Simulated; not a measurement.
# Sc6Sb2H, PBE: a self-consistent calculation at fixed positions

Program: an electronic-structure code (development build), plane waves with its own PAW datasets. The cell is a known structure type with other elements put in, then strained and with its atoms displaced. It was generated, and needn't be a real material.

## Input

Lengths are in Å, energies in eV and positions fractional. Keys for the starting density, mixing and convergence are left out.

```yaml
crystal:
  lattice:
    - [3.758937, 6.436529, 0.208424]
    - [-3.785072, 6.451619, 0.312892]
    - [-0.05421, 0.156184, 3.877516]
  atoms:
    - { symbol: Sc, position: [0.247125, 0.775966, 0.933826] }
    - { symbol: Sc, position: [0.828362, 0.978705, 0.968685] }
    - { symbol: Sc, position: [0.034836, 0.234143, 0.013524] }
    - { symbol: Sb, position: [0.343686, 0.334197, 0.042596] }
    - { symbol: Sb, position: [0.684087, 0.653671, 0.949268] }
    - { symbol: Sc, position: [0.604361, 0.401516, 0.51049] }
    - { symbol: Sc, position: [0.376797, 0.996498, 0.467398] }
    - { symbol: Sc, position: [0.005863, 0.608584, 0.459984] }
    - { symbol: H, position: [0.978911, 0.013262, 0.570454] }
kpoints:
  mp_grid: { grid: [3, 3, 5], shift: [0.5, 0.0, 0.0] }
magnetization:
  spin_polarized: false
scf:
  occupations: { method: fermi_dirac }
  lower_state_search: "off"
hamiltonian:
  pseudopotentials: { kind: paw }
  xc: pbe
basis:
  ecutwfc: 420
```

## Result

- Free energy: -25801.9184 eV per cell, -2866.8798 eV per atom (its zero depends on the PAW datasets)
- Energy extrapolated to zero smearing: -25801.7143 eV per cell
- Valence electrons: 97
- k-points at the start of the run: 23
- Spin: not polarised

Electrons near each atom are the smooth valence density's integral over a sphere (radii in Å: Sc 1.40, Sb 1.40, H 0.66). The spheres may overlap, only waves up to 11 Å⁻¹ are summed, and the values aren't ionic charges.

| Atom | Electrons |
|---|---|
| Sc 1 | 9.67 |
| Sc 2 | 9.63 |
| Sc 3 | 9.64 |
| Sb 4 | 13.35 |
| Sb 5 | 13.33 |
| Sc 6 | 9.50 |
| Sc 7 | 9.57 |
| Sc 8 | 9.56 |
| H 9 | 0.60 |

Long-wave Fourier components of the smooth valence density, as its integral over the cell times exp(-iG·r), in electrons:

| h k l | d, Å | Re | Im |
|---|---|---|---|
| 0 1 0 | 6.512 | -6.92 | 1.31 |
| 1 0 0 | 6.498 | -2.54 | -3.24 |
| 1 1 0 | 6.428 | -4.39 | -2.15 |
| 0 0 1 | 3.867 | 19.4 | 1.88 |
| 1 -1 0 | 3.771 | 11.7 | -7.46 |
| 1 2 0 | 3.730 | 8.04 | -2.55 |
| 2 1 0 | 3.722 | 1.97 | 5.81 |
| 1 1 1 | 3.438 | 4.84 | 5.77 |
| 0 1 1 | 3.423 | -5.00 | 0.68 |
| 1 0 1 | 3.348 | -0.78 | -0.96 |
| 1 0 -1 | 3.299 | 8.86 | -0.21 |
| 0 2 0 | 3.256 | -3.49 | 1.96 |
| 2 0 0 | 3.249 | -5.13 | 4.24 |
| 0 1 -1 | 3.234 | 8.49 | -1.72 |

This state isn't known to be the ground state.
